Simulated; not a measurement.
# Sn2I6Tl2, RPBE: a self-consistent calculation at fixed positions

Program: an electronic-structure code (development build), plane waves with its own PAW datasets. The cell is a known structure type with other elements put in, at an estimated volume. It was generated, and needn't be a real material.

## Input

Lengths are in Å, energies in eV and positions fractional. Keys for the starting density, mixing and convergence are left out.

```yaml
crystal:
  lattice:
    - [0.0, 8.117476, 0.0]
    - [8.117476, 0.0, 0.0]
    - [4.058738, 4.058738, -5.924464]
  atoms:
    - { symbol: Sn, position: [0.0, 0.0, 0.0] }
    - { symbol: Sn, position: [0.5, 0.5, 0.0] }
    - { symbol: I, position: [0.2258, 0.2258, 0.0] }
    - { symbol: I, position: [0.2258, 0.7742, 0.0] }
    - { symbol: I, position: [0.7742, 0.7742, 0.0] }
    - { symbol: I, position: [0.7742, 0.2258, 0.0] }
    - { symbol: I, position: [0.7139, 0.7139, 0.5722] }
    - { symbol: I, position: [0.2861, 0.2861, 0.4278] }
    - { symbol: Tl, position: [0.75, 0.25, 0.5] }
    - { symbol: Tl, position: [0.25, 0.75, 0.5] }
kpoints:
  mp_grid: { grid: [3, 3, 3], shift: [0.0, 0.0, 0.5] }
magnetization:
  spin_polarized: false
scf:
  occupations: { method: fermi_dirac }
  lower_state_search: "off"
hamiltonian:
  pseudopotentials: { kind: paw }
  xc: rpbe
basis:
  ecutwfc: 420
```

## Result

- Free energy: -80115.5391 eV per cell, -8011.5539 eV per atom (its zero depends on the PAW datasets)
- Energy extrapolated to zero smearing: -80115.5076 eV per cell
- Valence electrons: 156
- k-points at the start of the run: 6
- Spin: not polarised

Electrons near each atom are the smooth valence density's integral over a sphere (radii in Å: Sn 1.40, I 1.40, Tl 1.40). The spheres may overlap, only waves up to 11 Å⁻¹ are summed, and the values aren't ionic charges.

| Atom | Electrons |
|---|---|
| Sn 1 | 12.56 |
| Sn 2 | 12.38 |
| I 3 | 15.21 |
| I 4 | 15.21 |
| I 5 | 15.21 |
| I 6 | 15.21 |
| I 7 | 15.22 |
| I 8 | 15.22 |
| Tl 9 | 11.07 |
| Tl 10 | 11.07 |

Long-wave Fourier components of the smooth valence density, as its integral over the cell times exp(-iG·r), in electrons:

| h k l | d, Å | Re | Im |
|---|---|---|---|
| 0 1 0 | 6.697 | 2.36 | 0.00 |
| 0 1 1 | 6.697 | 2.36 | 0.00 |
| 1 0 0 | 6.697 | 2.36 | 0.00 |
| 1 0 1 | 6.697 | 2.36 | 0.00 |
| 0 0 1 | 5.925 | 34.6 | 0.00 |
| 1 1 1 | 5.740 | 32.7 | 0.00 |
| 1 -1 0 | 5.740 | 32.7 | 0.00 |
| 1 1 0 | 4.122 | 16.4 | 0.00 |
| 1 1 2 | 4.122 | 16.4 | 0.00 |
| 1 -1 1 | 4.122 | 16.4 | 0.00 |
| 1 -1 -1 | 4.122 | 16.4 | 0.00 |
| 0 2 1 | 4.059 | 14.9 | 0.00 |
| 2 0 1 | 4.059 | 14.9 | 0.00 |
| 0 1 2 | 3.552 | 21.5 | 0.00 |

This state isn't known to be the ground state.
